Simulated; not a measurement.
# BPrPd3, PBE: a self-consistent calculation at fixed positions

Program: an electronic-structure code (development build), plane waves with its own PAW datasets. The cell is strained, with displaced atoms. It was generated, and needn't be a real material.

## Input

Lengths are in Å, energies in eV and positions fractional. Keys for the starting density, mixing and convergence are left out.

```yaml
crystal:
  lattice:
    - [4.134416, 0.038284, 0.01993]
    - [0.038284, 4.270488, 0.066042]
    - [0.01993, 0.066042, 4.206702]
  atoms:
    - { symbol: B, position: [0.540664, 0.477799, 0.515306] }
    - { symbol: Pr, position: [0.969541, 0.997726, 0.037063] }
    - { symbol: Pd, position: [0.959217, 0.475585, 0.513322] }
    - { symbol: Pd, position: [0.517764, 0.026392, 0.549932] }
    - { symbol: Pd, position: [0.460472, 0.506546, 0.92977] }
kpoints:
  mp_grid: { grid: [4, 4, 4], shift: [0.0, 0.0, 0.0] }
magnetization:
  spin_polarized: false
scf:
  occupations: { method: fermi_dirac }
  lower_state_search: "off"
hamiltonian:
  pseudopotentials: { kind: paw }
  xc: pbe
basis:
  ecutwfc: 420
```

## Result

- Free energy: -28008.2995 eV per cell, -5601.6599 eV per atom (its zero depends on the PAW datasets)
- Energy extrapolated to zero smearing: -28008.0760 eV per cell
- Valence electrons: 70
- k-points at the start of the run: 36
- Spin: not polarised

Electrons near each atom are the smooth valence density's integral over a sphere (radii in Å: B 1.15, Pr 1.40, Pd 1.40). The spheres may overlap, only waves up to 11 Å⁻¹ are summed, and the values aren't ionic charges.

| Atom | Electrons |
|---|---|
| B 1 | 4.28 |
| Pr 2 | 10.58 |
| Pd 3 | 17.91 |
| Pd 4 | 17.76 |
| Pd 5 | 17.85 |

Long-wave Fourier components of the smooth valence density, as its integral over the cell times exp(-iG·r), in electrons:

| h k l | d, Å | Re | Im |
|---|---|---|---|
| 0 1 0 | 4.268 | -8.11 | -4.16 |
| 0 0 1 | 4.205 | -8.94 | 10.0 |
| 1 0 0 | 4.134 | -8.11 | 3.77 |
| 0 1 1 | 3.043 | -2.58 | 0.49 |
| 1 1 0 | 2.997 | -3.63 | 1.90 |
| 1 0 1 | 2.962 | -2.98 | -14.9 |
| 0 1 -1 | 2.950 | -3.79 | 8.05 |
| 1 -1 0 | 2.943 | -5.30 | 1.84 |
| 1 0 -1 | 2.934 | -4.56 | 2.68 |
| 1 1 1 | 2.474 | 28.0 | 3.74 |
| 1 -1 -1 | 2.428 | 30.3 | 5.61 |
| 1 1 -1 | 2.408 | 29.4 | 4.23 |
| 1 -1 1 | 2.394 | 28.4 | 4.37 |
| 0 2 0 | 2.134 | 26.9 | -0.59 |

This state isn't known to be the ground state.
